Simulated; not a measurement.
# Se4I4As4, r2SCAN: a self-consistent calculation at fixed positions

Program: an electronic-structure code (development build), plane waves with its own PAW datasets. The cell matches entry 1530126 of the Crystallography Open Database, at 1.043 times its volume per atom.

## Input

Lengths are in Å, energies in eV and positions fractional. Keys for the starting density, mixing and convergence are left out.

```yaml
crystal:
  lattice:
    - [8.962655, 0.0, 0.0]
    - [0.0, 4.247603, 0.0]
    - [-0.66897, 0.0, 9.889148]
  atoms:
    - { symbol: Se, position: [0.097, 0.0389, 0.1814] }
    - { symbol: Se, position: [0.403, 0.5389, 0.3186] }
    - { symbol: Se, position: [0.903, 0.9611, 0.8186] }
    - { symbol: Se, position: [0.597, 0.4611, 0.6814] }
    - { symbol: I, position: [0.2758, 0.4894, 0.9181] }
    - { symbol: I, position: [0.2242, 0.9894, 0.5819] }
    - { symbol: I, position: [0.7242, 0.5106, 0.0819] }
    - { symbol: I, position: [0.7758, 0.0106, 0.4181] }
    - { symbol: As, position: [0.3579, 0.1378, 0.1392] }
    - { symbol: As, position: [0.1421, 0.6378, 0.3608] }
    - { symbol: As, position: [0.6421, 0.8622, 0.8608] }
    - { symbol: As, position: [0.8579, 0.3622, 0.6392] }
kpoints:
  mp_grid: { grid: [2, 4, 2], shift: [0.5, 0.5, 0.5] }
magnetization:
  spin_polarized: false
scf:
  occupations: { method: fermi_dirac, width: 0.0286 }
  lower_state_search: "off"
hamiltonian:
  pseudopotentials: { kind: paw }
  xc: r2scan
basis:
  ecutwfc: 500
```

## Result

- Free energy: -71485.0502 eV per cell, -5957.0875 eV per atom (its zero depends on the PAW datasets)
- Energy extrapolated to zero smearing: -71485.0502 eV per cell
- Valence electrons: 192
- k-points at the start of the run: 4
- Spin: not polarised

Electrons near each atom are the smooth valence density's integral over a sphere (radii in Å: Se 1.40, I 1.40, As 1.40). The spheres may overlap, only waves up to 11 Å⁻¹ are summed, and the values aren't ionic charges.

| Atom | Electrons |
|---|---|
| Se 1 | 14.98 |
| Se 2 | 14.98 |
| Se 3 | 14.98 |
| Se 4 | 14.98 |
| I 5 | 15.05 |
| I 6 | 15.05 |
| I 7 | 15.05 |
| I 8 | 15.05 |
| As 9 | 13.83 |
| As 10 | 13.83 |
| As 11 | 13.83 |
| As 12 | 13.83 |

Long-wave Fourier components of the smooth valence density, as the integral over the cell of the density times exp(-iG·r), in electrons:

| h k l | d, Å | Re | Im |
|---|---|---|---|
| 1 0 -1 | 6.867 | 23.3 | 0.00 |
| 1 0 1 | 6.421 | -43.3 | 0.00 |
| 0 0 2 | 4.945 | -15.9 | 0.00 |
| 2 0 0 | 4.471 | -41.7 | 0.00 |
| 0 1 1 | 3.903 | -3.12 | 0.00 |
| 0 1 -1 | 3.903 | -3.12 | 0.00 |
| 1 1 0 | 3.837 | 28.7 | 0.00 |
| 1 -1 0 | 3.837 | 28.7 | 0.00 |
| 1 1 -1 | 3.612 | -29.2 | 0.00 |
| 1 -1 -1 | 3.612 | 29.2 | 0.00 |
| 1 1 1 | 3.542 | -14.8 | 0.00 |
| 1 -1 1 | 3.542 | 14.8 | 0.00 |
| 2 0 -2 | 3.434 | -26.4 | 0.00 |
| 0 1 2 | 3.222 | -36.5 | 0.00 |

This state isn't known to be the ground state.
